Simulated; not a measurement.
# Cu4Al4O8, PBE +U: a self-consistent calculation at fixed positions

Program: an electronic-structure code (development build), plane waves with its own PAW datasets. The cell matches entry 1531583 of the Crystallography Open Database, at 1.028 times its volume per atom.

## Input

Lengths are in Å, energies in eV and positions fractional. Keys for the starting density, mixing and convergence are left out.

```yaml
crystal:
  lattice:
    - [2.84509705, 0.0, 0.0]
    - [-1.42254852, 2.46393075, 0.0]
    - [0.0, 0.0, 22.75411528]
  atoms:
    - { symbol: Cu, position: [0.3333, 0.6667, 0.125] }
    - { symbol: Cu, position: [0.3333, 0.6667, 0.625] }
    - { symbol: Cu, position: [0.6666, 0.3333, 0.375] }
    - { symbol: Cu, position: [0.6666, 0.3333, 0.875] }
    - { symbol: Al, position: [0.0, 0.0, 0.0] }
    - { symbol: Al, position: [0.0, 0.0, 0.5] }
    - { symbol: Al, position: [0.0, 0.0, 0.25] }
    - { symbol: Al, position: [0.0, 0.0, 0.75] }
    - { symbol: O, position: [0.3333, 0.6667, 0.04215] }
    - { symbol: O, position: [0.3333, 0.6667, 0.54215] }
    - { symbol: O, position: [0.6666, 0.3333, 0.29215] }
    - { symbol: O, position: [0.6666, 0.3333, 0.79215] }
    - { symbol: O, position: [0.3333, 0.6667, 0.20785] }
    - { symbol: O, position: [0.3333, 0.6667, 0.70785] }
    - { symbol: O, position: [0.6667, 0.3334, 0.45785] }
    - { symbol: O, position: [0.6667, 0.3334, 0.95785] }
kpoints:
  mp_grid: { grid: [7, 7, 1], shift: [0.0, 0.0, 0.5] }
magnetization:
  spin_polarized: true
scf:
  occupations: { method: fermi_dirac }
hamiltonian:
  pseudopotentials: { kind: paw }
  xc: pbe
  hubbard:
    projectors: all-electron-ortho-atomic
    sites:
      - { species: Cu, l: d, u_eff: 4.05 }
      - { species: O, l: p, u_eff: 3.2 }
basis:
  ecutwfc: 420
```

## Result

- Free energy: -33192.2193 eV per cell, -2074.5137 eV per atom (its zero depends on the PAW datasets)
- Energy extrapolated to zero smearing: -33192.2193 eV per cell
- Valence electrons: 136
- k-points at the start of the run: 25
- Spin: collinear, with every site's spin moment under 0.01 μB

Electrons near each atom are the smooth valence density's integral over a sphere (radii in Å: Cu 1.40, Al 1.40, O 0.95). The spheres may overlap, only waves up to 11 Å⁻¹ are summed, and the values aren't ionic charges.

| Atom | Electrons |
|---|---|
| Cu 1 | 18.82 |
| Cu 2 | 18.82 |
| Cu 3 | 18.82 |
| Cu 4 | 18.82 |
| Al 5 | 3.94 |
| Al 6 | 3.94 |
| Al 7 | 3.94 |
| Al 8 | 3.94 |
| O 9 | 5.90 |
| O 10 | 5.90 |
| O 11 | 5.90 |
| O 12 | 5.90 |
| O 13 | 5.90 |
| O 14 | 5.90 |
| O 15 | 5.90 |
| O 16 | 5.90 |

Long-wave Fourier components of the smooth valence density, as its integral over the cell times exp(-iG·r), in electrons:

| h k l | d, Å | Re | Im |
|---|---|---|---|
| 0 0 4 | 5.689 | -40.5 | 0.00 |
| 0 0 8 | 2.844 | 40.2 | 0.00 |
| 0 1 0 | 2.464 | -41.5 | 0.00 |
| 1 0 0 | 2.464 | -41.5 | -0.01 |
| 1 -1 0 | 2.464 | -41.5 | -0.01 |
| 0 1 2 | 2.408 | 58.3 | 0.00 |
| 0 1 -2 | 2.408 | -58.3 | 0.00 |
| 1 0 2 | 2.408 | -58.3 | -0.01 |
| 1 0 -2 | 2.408 | 58.3 | 0.02 |
| 1 -1 2 | 2.408 | 58.3 | 0.02 |
| 1 -1 -2 | 2.408 | -58.3 | -0.02 |
| 0 1 4 | 2.261 | 18.0 | 0.00 |
| 0 1 -4 | 2.261 | 18.0 | 0.00 |
| 1 0 4 | 2.261 | 18.0 | 0.01 |

This state isn't known to be the ground state.
